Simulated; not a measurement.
# Co4Be4P4, r2SCAN: a self-consistent calculation at fixed positions

Program: an electronic-structure code (development build), plane waves with its own PAW datasets. The cell is a known structure type with other elements put in, at an estimated volume. It was generated, and needn't be a real material.

## Input

Lengths are in Å, energies in eV and positions fractional. Keys for the starting density, mixing and convergence are left out.

```yaml
crystal:
  lattice:
    - [5.722754, 0.0, 0.0]
    - [0.0, 3.371873, 0.0]
    - [0.0, 0.0, 6.472379]
  atoms:
    - { symbol: Co, position: [0.14249, 0.25, 0.43558] }
    - { symbol: Co, position: [0.35751, 0.75, 0.93558] }
    - { symbol: Co, position: [0.64249, 0.25, 0.06442] }
    - { symbol: Co, position: [0.85751, 0.75, 0.56442] }
    - { symbol: Be, position: [0.02777, 0.25, 0.83118] }
    - { symbol: Be, position: [0.47223, 0.75, 0.33118] }
    - { symbol: Be, position: [0.52777, 0.25, 0.66882] }
    - { symbol: Be, position: [0.97223, 0.75, 0.16882] }
    - { symbol: P, position: [0.76751, 0.25, 0.37393] }
    - { symbol: P, position: [0.73249, 0.75, 0.87393] }
    - { symbol: P, position: [0.26751, 0.25, 0.12607] }
    - { symbol: P, position: [0.23249, 0.75, 0.62607] }
kpoints:
  mp_grid: { grid: [3, 5, 3], shift: [0.5, 0.0, 0.5] }
magnetization:
  spin_polarized: false
scf:
  occupations: { method: gaussian, width: 0.1883 }
  lower_state_search: "off"
hamiltonian:
  pseudopotentials: { kind: paw }
  xc: r2scan
basis:
  ecutwfc: 500
```

## Result

- Free energy: -23938.6081 eV per cell, -1994.8840 eV per atom (its zero depends on the PAW datasets)
- Energy extrapolated to zero smearing: -23938.5672 eV per cell
- Valence electrons: 96
- k-points at the start of the run: 12
- Spin: not polarised

Electrons near each atom are the smooth valence density's integral over a sphere (radii in Å: Co 1.39, Be 1.31, P 1.39). The spheres may overlap, only waves up to 11 Å⁻¹ are summed, and the values aren't ionic charges.

| Atom | Electrons |
|---|---|
| Co 1 | 17.81 |
| Co 2 | 17.81 |
| Co 3 | 17.81 |
| Co 4 | 17.81 |
| Be 5 | 1.95 |
| Be 6 | 1.95 |
| Be 7 | 1.95 |
| Be 8 | 1.95 |
| P 9 | 5.53 |
| P 10 | 5.53 |
| P 11 | 5.53 |
| P 12 | 5.53 |

Long-wave Fourier components of the smooth valence density, as its integral over the cell times exp(-iG·r), in electrons:

| h k l | d, Å | Re | Im |
|---|---|---|---|
| 1 0 1 | 4.287 | -32.4 | 0.00 |
| 1 0 -1 | 4.287 | -32.4 | 0.00 |
| 0 0 2 | 3.236 | 34.9 | 0.00 |
| 0 1 1 | 2.990 | -23.3 | 0.00 |
| 0 1 -1 | 2.990 | 23.3 | 0.00 |
| 2 0 0 | 2.861 | -15.5 | 0.00 |
| 1 0 2 | 2.817 | 21.9 | 0.00 |
| 1 0 -2 | 2.817 | -21.9 | 0.00 |
| 1 1 1 | 2.650 | 30.2 | 0.00 |
| 1 1 -1 | 2.650 | 30.2 | 0.00 |
| 1 -1 1 | 2.650 | -30.2 | 0.00 |
| 1 -1 -1 | 2.650 | -30.2 | 0.00 |
| 2 0 1 | 2.617 | -16.9 | 0.00 |
| 2 0 -1 | 2.617 | 16.9 | 0.00 |

This state isn't known to be the ground state.
